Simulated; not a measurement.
# P4, a composed functional: a self-consistent calculation at fixed positions

Program: an electronic-structure code (development build), plane waves with its own PAW datasets. The cell matches entry 9012486 of the Crystallography Open Database, at 1.028 times its volume per atom.

## Input

Lengths are in Å, energies in eV and positions fractional. Keys for the starting density, mixing and convergence are left out.

```yaml
crystal:
  lattice:
    - [1.67218991, 5.28562005, 0.0]
    - [1.67218991, -5.28562005, 0.0]
    - [0.0, 0.0, -4.41502952]
  atoms:
    - { symbol: P, position: [0.1034, 0.8966, 0.9194] }
    - { symbol: P, position: [0.3966, 0.6034, 0.4194] }
    - { symbol: P, position: [0.8966, 0.1034, 0.0806] }
    - { symbol: P, position: [0.6034, 0.3966, 0.5806] }
kpoints:
  mp_grid: { grid: [6, 6, 4], shift: [0.0, 0.0, 0.5] }
magnetization:
  spin_polarized: false
scf:
  occupations: { method: fermi_dirac, width: 0.0376 }
  lower_state_search: "off"
hamiltonian:
  pseudopotentials: { kind: paw }
  xc:
    exchange: { pbe: { weight: 1.0, kappa: 0.817, mu: 0.2035 } }
    correlation: pbesol
basis:
  ecutwfc: 420
```

## Result

- Free energy: -3021.3564 eV per cell, -755.3391 eV per atom (its zero depends on the PAW datasets)
- Energy extrapolated to zero smearing: -3021.3564 eV per cell
- Valence electrons: 20
- k-points at the start of the run: 26
- Spin: not polarised

Electrons near each atom are the smooth valence density's integral over a sphere (radii in Å: P 1.39). The spheres may overlap, only waves up to 11 Å⁻¹ are summed, and the values aren't ionic charges.

| Atom | Electrons |
|---|---|
| P 1 | 4.65 |
| P 2 | 4.65 |
| P 3 | 4.65 |
| P 4 | 4.65 |

Long-wave Fourier components of the smooth valence density, as its integral over the cell times exp(-iG·r), in electrons:

| h k l | d, Å | Re | Im |
|---|---|---|---|
| 1 -1 0 | 5.286 | 3.72 | 0.00 |
| 1 -1 1 | 3.389 | 4.03 | 0.00 |
| 1 -1 -1 | 3.389 | -4.03 | 0.00 |
| 2 -2 0 | 2.643 | -4.23 | 0.00 |
| 1 0 1 | 2.585 | 3.39 | 0.00 |
| 1 0 -1 | 2.585 | 3.39 | 0.00 |
| 0 1 1 | 2.585 | 3.39 | 0.00 |
| 0 1 -1 | 2.585 | 3.39 | 0.00 |
| 2 -2 1 | 2.268 | 0.93 | 0.00 |
| 2 -2 -1 | 2.268 | -0.93 | 0.00 |
| 0 0 2 | 2.208 | 1.27 | 0.00 |
| 2 -1 1 | 2.126 | -0.70 | 0.00 |
| 2 -1 -1 | 2.126 | -0.70 | 0.00 |
| 1 -2 1 | 2.126 | -0.70 | 0.00 |

This state isn't known to be the ground state.
